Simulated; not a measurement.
# Ni2Sb2, PBE0: a self-consistent calculation at fixed positions

Program: an electronic-structure code (development build), plane waves with its own PAW datasets. The cell is a known structure type with other elements put in, at an estimated volume. It was generated, and needn't be a real material.

## Input

Lengths are in Å, energies in eV and positions fractional. Keys for the starting density, mixing and convergence are left out.

```yaml
crystal:
  lattice:
    - [4.041999, 0.0, 0.0]
    - [-2.020999, 3.500474, 0.0]
    - [0.0, 0.0, 5.622168]
  atoms:
    - { symbol: Ni, position: [0.0, 0.0, 0.0], spin: 2.0 }
    - { symbol: Ni, position: [0.0, 0.0, 0.5], spin: 2.0 }
    - { symbol: Sb, position: [0.3333, 0.6667, 0.25], spin: 0.0 }
    - { symbol: Sb, position: [0.6666, 0.3333, 0.75], spin: 0.0 }
kpoints:
  mp_grid: { grid: [5, 5, 3], shift: [0, 0, 0] }
magnetization:
  spin_polarized: true
scf:
  occupations: { method: fermi_dirac, width: 0.0919 }
hamiltonian:
  pseudopotentials: { kind: paw }
  xc: pbe0
basis:
  ecutwfc: 420
```

## Result

- Free energy: -24652.1827 eV per cell, -6163.0457 eV per atom (its zero depends on the PAW datasets)
- Energy extrapolated to zero smearing: -24652.1760 eV per cell
- Valence electrons: 66
- k-points at the start of the run: 18
- Spin: collinear
- Total spin moment of the cell: about 1.0 μB

Electrons near each atom are the smooth valence density's integral over a sphere (radii in Å: Ni 1.38, Sb 1.40). The spheres may overlap, only waves up to 11 Å⁻¹ are summed, and the values aren't ionic charges. The spin moments are the program's own, from other spheres that don't overlap.

| Atom | Electrons | Spin moment, μB |
|---|---|---|
| Ni 1 | 17.53 | 0.67 |
| Ni 2 | 17.53 | 0.67 |
| Sb 3 | 13.05 | -0.06 |
| Sb 4 | 13.05 | -0.06 |

Long-wave Fourier components of the smooth valence density, as its integral over the cell times exp(-iG·r), in electrons:

| h k l | d, Å | Re | Im |
|---|---|---|---|
| 0 1 0 | 3.501 | 19.2 | 0.00 |
| 1 -1 0 | 3.501 | 19.2 | 0.00 |
| 1 0 0 | 3.501 | 19.2 | 0.00 |
| 0 1 1 | 2.972 | 15.2 | 0.00 |
| 0 1 -1 | 2.972 | -15.2 | 0.00 |
| 1 -1 1 | 2.972 | 15.2 | 0.00 |
| 1 -1 -1 | 2.972 | -15.2 | 0.00 |
| 1 0 1 | 2.972 | -15.2 | 0.00 |
| 1 0 -1 | 2.972 | 15.2 | 0.00 |
| 0 0 2 | 2.811 | 9.65 | 0.00 |
| 0 1 2 | 2.192 | 29.0 | 0.00 |
| 0 1 -2 | 2.192 | 29.0 | 0.00 |
| 1 -1 2 | 2.192 | 29.1 | 0.00 |
| 1 -1 -2 | 2.192 | 29.0 | 0.00 |

This state isn't known to be the ground state.
